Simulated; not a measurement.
# Ti2Ga4Y, PBE: a self-consistent calculation at fixed positions

Program: an electronic-structure code (development build), plane waves with its own PAW datasets. The cell is a crystal's, with a point defect. It was generated, and needn't be a real material.

## Input

Lengths are in Å, energies in eV and positions fractional. Keys for the starting density, mixing and convergence are left out.

```yaml
crystal:
  lattice:
    - [-3.390429, 3.42775, 3.012582]
    - [3.122872, -3.396974, 2.647445]
    - [3.546425, 3.552971, -2.974914]
  atoms:
    - { symbol: Ti, position: [0.006955, 0.02693, 0.991497] }
    - { symbol: Ga, position: [0.29642, 0.307229, 0.593179] }
    - { symbol: Ga, position: [0.341625, 0.743068, 0.038811] }
    - { symbol: Ga, position: [0.685768, 0.691359, 0.399851] }
    - { symbol: Ga, position: [0.736255, 0.331165, 0.000976] }
    - { symbol: "Y", position: [0.748999, 0.229722, 0.506674] }
    - { symbol: Ti, position: [0.262106, 0.759638, 0.512183] }
kpoints:
  mp_grid: { grid: [4, 5, 4], shift: [0.0, 0.5, 0.0] }
magnetization:
  spin_polarized: false
scf:
  occupations: { method: fermi_dirac }
  lower_state_search: "off"
hamiltonian:
  pseudopotentials: { kind: paw }
  xc: pbe
basis:
  ecutwfc: 420
```

## Result

- Free energy: -23980.8010 eV per cell, -3425.8287 eV per atom (its zero depends on the PAW datasets)
- Energy extrapolated to zero smearing: -23980.6937 eV per cell
- Valence electrons: 87
- k-points at the start of the run: 42
- Spin: not polarised

Electrons near each atom are the smooth valence density's integral over a sphere (radii in Å: Ti 1.40, Ga 1.40, Y 1.40). The spheres may overlap, only waves up to 11 Å⁻¹ are summed, and the values aren't ionic charges.

| Atom | Electrons |
|---|---|
| Ti 1 | 10.49 |
| Ga 2 | 12.10 |
| Ga 3 | 12.14 |
| Ga 4 | 12.18 |
| Ga 5 | 12.08 |
| Y 6 | 9.32 |
| Ti 7 | 10.86 |

Long-wave Fourier components of the smooth valence density, as its integral over the cell times exp(-iG·r), in electrons:

| h k l | d, Å | Re | Im |
|---|---|---|---|
| 0 0 1 | 4.925 | -4.50 | -1.55 |
| 1 -1 0 | 4.702 | -4.09 | 3.67 |
| 1 0 -1 | 4.519 | -0.43 | 1.17 |
| 1 0 0 | 4.416 | -5.65 | -0.80 |
| 0 1 -1 | 4.355 | -5.55 | -2.89 |
| 0 1 0 | 4.108 | -2.77 | 1.59 |
| 1 -1 1 | 3.487 | -8.63 | 0.48 |
| 1 -1 -1 | 3.321 | -10.9 | -1.84 |
| 1 1 -1 | 2.820 | 29.0 | -7.70 |
| 0 1 -2 | 2.788 | 11.4 | -0.43 |
| 1 0 -2 | 2.783 | 18.4 | -2.90 |
| 2 -1 0 | 2.734 | 14.6 | -1.55 |
| 2 -1 -1 | 2.715 | 14.6 | -3.86 |
| 1 0 1 | 2.711 | 14.5 | 5.81 |

This state isn't known to be the ground state.
